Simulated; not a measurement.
# Sn4Rh2MgPbF6, PBE: a self-consistent calculation at fixed positions

Program: an electronic-structure code (development build), plane waves with its own PAW datasets. The cell is a stack of two films. It was generated, and needn't be a real material.

## Input

Lengths are in Å, energies in eV and positions fractional. Keys for the starting density, mixing and convergence are left out.

```yaml
crystal:
  lattice:
    - [5.282717, -0.051915, 0.000628]
    - [2.103159, -4.898016, -0.01963]
    - [0.001155, 0.040036, 9.821944]
  atoms:
    - { symbol: Sn, position: [0.43753, 0.395396, 0.388178] }
    - { symbol: Sn, position: [0.063026, 0.980726, 0.300242] }
    - { symbol: Sn, position: [0.51162, 0.100299, 0.078712] }
    - { symbol: Sn, position: [0.902956, 0.498851, 0.155749] }
    - { symbol: Rh, position: [0.350889, 0.64161, 0.122275] }
    - { symbol: Rh, position: [0.577433, 0.864368, 0.349114] }
    - { symbol: Mg, position: [0.139027, 0.348637, 0.803256] }
    - { symbol: Pb, position: [0.822289, 0.011908, 0.570991] }
    - { symbol: F, position: [0.844392, 0.664482, 0.689879] }
    - { symbol: F, position: [0.457679, 0.346824, 0.689492] }
    - { symbol: F, position: [0.138107, 0.036034, 0.690379] }
    - { symbol: F, position: [0.449072, 0.029835, 0.901868] }
    - { symbol: F, position: [0.83709, 0.355508, 0.90758] }
    - { symbol: F, position: [0.155808, 0.654861, 0.906324] }
kpoints:
  mp_grid: { grid: [4, 4, 2], shift: [0.0, 0.5, 0.5] }
magnetization:
  spin_polarized: false
scf:
  occupations: { method: fermi_dirac }
  lower_state_search: "off"
hamiltonian:
  pseudopotentials: { kind: paw }
  xc: pbe
basis:
  ecutwfc: 420
```

## Result

- Free energy: -55584.8821 eV per cell, -3970.3487 eV per atom (its zero depends on the PAW datasets)
- Energy extrapolated to zero smearing: -55584.8012 eV per cell
- Valence electrons: 156
- k-points at the start of the run: 16
- Spin: not polarised

Electrons near each atom are the smooth valence density's integral over a sphere (radii in Å: Sn 1.40, Rh 1.40, Mg 1.40, Pb 1.40, F 0.96). The spheres may overlap, only waves up to 11 Å⁻¹ are summed, and the values aren't ionic charges.

| Atom | Electrons |
|---|---|
| Sn 1 | 12.22 |
| Sn 2 | 12.45 |
| Sn 3 | 12.53 |
| Sn 4 | 12.22 |
| Rh 5 | 16.26 |
| Rh 6 | 16.31 |
| Mg 7 | 9.89 |
| Pb 8 | 12.07 |
| F 9 | 6.68 |
| F 10 | 6.67 |
| F 11 | 6.71 |
| F 12 | 6.79 |
| F 13 | 6.68 |
| F 14 | 6.66 |

Long-wave Fourier components of the smooth valence density, as its integral over the cell times exp(-iG·r), in electrons:

| h k l | d, Å | Re | Im |
|---|---|---|---|
| 0 0 1 | 9.822 | 7.89 | -17.0 |
| 0 0 2 | 4.911 | -16.5 | -0.87 |
| 0 1 0 | 4.877 | 4.04 | 0.02 |
| 1 0 0 | 4.834 | -10.4 | -6.16 |
| 1 1 0 | 4.445 | -6.19 | 10.4 |
| 0 1 -1 | 4.382 | -35.9 | 1.50 |
| 0 1 1 | 4.354 | -0.42 | -3.87 |
| 1 0 1 | 4.343 | 0.17 | 4.38 |
| 1 0 -1 | 4.331 | -1.31 | -32.9 |
| 1 1 -1 | 4.056 | -4.04 | -0.07 |
| 1 1 1 | 4.043 | -14.2 | -17.5 |
| 0 1 -2 | 3.475 | 0.31 | -8.45 |
| 1 0 2 | 3.451 | -8.25 | 2.68 |
| 0 1 2 | 3.446 | 8.92 | 3.29 |

This state isn't known to be the ground state.
